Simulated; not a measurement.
# Y2BaNiO5, LDA: a self-consistent calculation at fixed positions

Program: an electronic-structure code (development build), plane waves with its own PAW datasets. The cell is strained, with displaced atoms. It was generated, and needn't be a real material.

## Input

Lengths are in Å, energies in eV and positions fractional. Keys for the starting density, mixing and convergence are left out.

```yaml
crystal:
  lattice:
    - [-0.019014, 5.541863, 0.011815]
    - [3.652483, -0.012408, -0.023033]
    - [1.851465, 2.753103, -5.50034]
  atoms:
    - { symbol: "Y", position: [0.694686, 0.198808, 0.598434] }
    - { symbol: "Y", position: [0.304235, 0.808589, 0.399576] }
    - { symbol: Ba, position: [0.995748, 0.994106, 0.009665] }
    - { symbol: Ni, position: [0.490106, 0.509411, 0.007209] }
    - { symbol: O, position: [0.102966, 0.357837, 0.299705] }
    - { symbol: O, position: [0.586461, 0.351949, 0.305453] }
    - { symbol: O, position: [0.882958, 0.659212, 0.706666] }
    - { symbol: O, position: [0.41553, 0.649268, 0.703303] }
    - { symbol: O, position: [0.489895, 0.997934, 0.998277] }
kpoints:
  mp_grid: { grid: [4, 5, 4], shift: [0.5, 0.0, 0.5] }
magnetization:
  spin_polarized: false
scf:
  occupations: { method: fermi_dirac }
  lower_state_search: "off"
hamiltonian:
  pseudopotentials: { kind: paw }
  xc: lda
basis:
  ecutwfc: 420
```

## Result

- Free energy: -21832.7953 eV per cell, -2425.8661 eV per atom (its zero depends on the PAW datasets)
- Energy extrapolated to zero smearing: -21832.7180 eV per cell
- Valence electrons: 80
- k-points at the start of the run: 40
- Spin: not polarised

Electrons near each atom are the smooth valence density's integral over a sphere (radii in Å: Y 1.40, Ba 1.40, Ni 1.38, O 0.95). The spheres may overlap, only waves up to 11 Å⁻¹ are summed, and the values aren't ionic charges.

| Atom | Electrons |
|---|---|
| Y 1 | 9.35 |
| Y 2 | 9.26 |
| Ba 3 | 7.44 |
| Ni 4 | 18.61 |
| O 5 | 5.69 |
| O 6 | 5.71 |
| O 7 | 5.67 |
| O 8 | 5.70 |
| O 9 | 5.86 |

Long-wave Fourier components of the smooth valence density, as its integral over the cell times exp(-iG·r), in electrons:

| h k l | d, Å | Re | Im |
|---|---|---|---|
| 0 0 1 | 5.494 | 8.38 | -1.00 |
| 1 0 0 | 4.957 | -21.3 | -0.74 |
| 1 0 1 | 4.940 | -20.3 | -1.45 |
| 0 1 1 | 3.479 | -13.3 | 2.08 |
| 0 1 0 | 3.453 | -12.6 | 1.30 |
| 1 0 -1 | 3.062 | -3.97 | -1.25 |
| 1 -1 0 | 3.059 | 3.10 | 1.14 |
| 1 0 2 | 3.050 | -5.26 | -0.40 |
| 1 1 1 | 3.040 | 2.72 | -0.85 |
| 2 0 1 | 2.771 | 12.8 | 1.47 |
| 0 0 2 | 2.747 | 9.15 | -0.77 |
| 1 -1 -1 | 2.688 | 18.4 | 1.50 |
| 1 1 2 | 2.669 | 18.9 | -1.62 |
| 1 -1 1 | 2.658 | 18.4 | 1.60 |

This state isn't known to be the ground state.
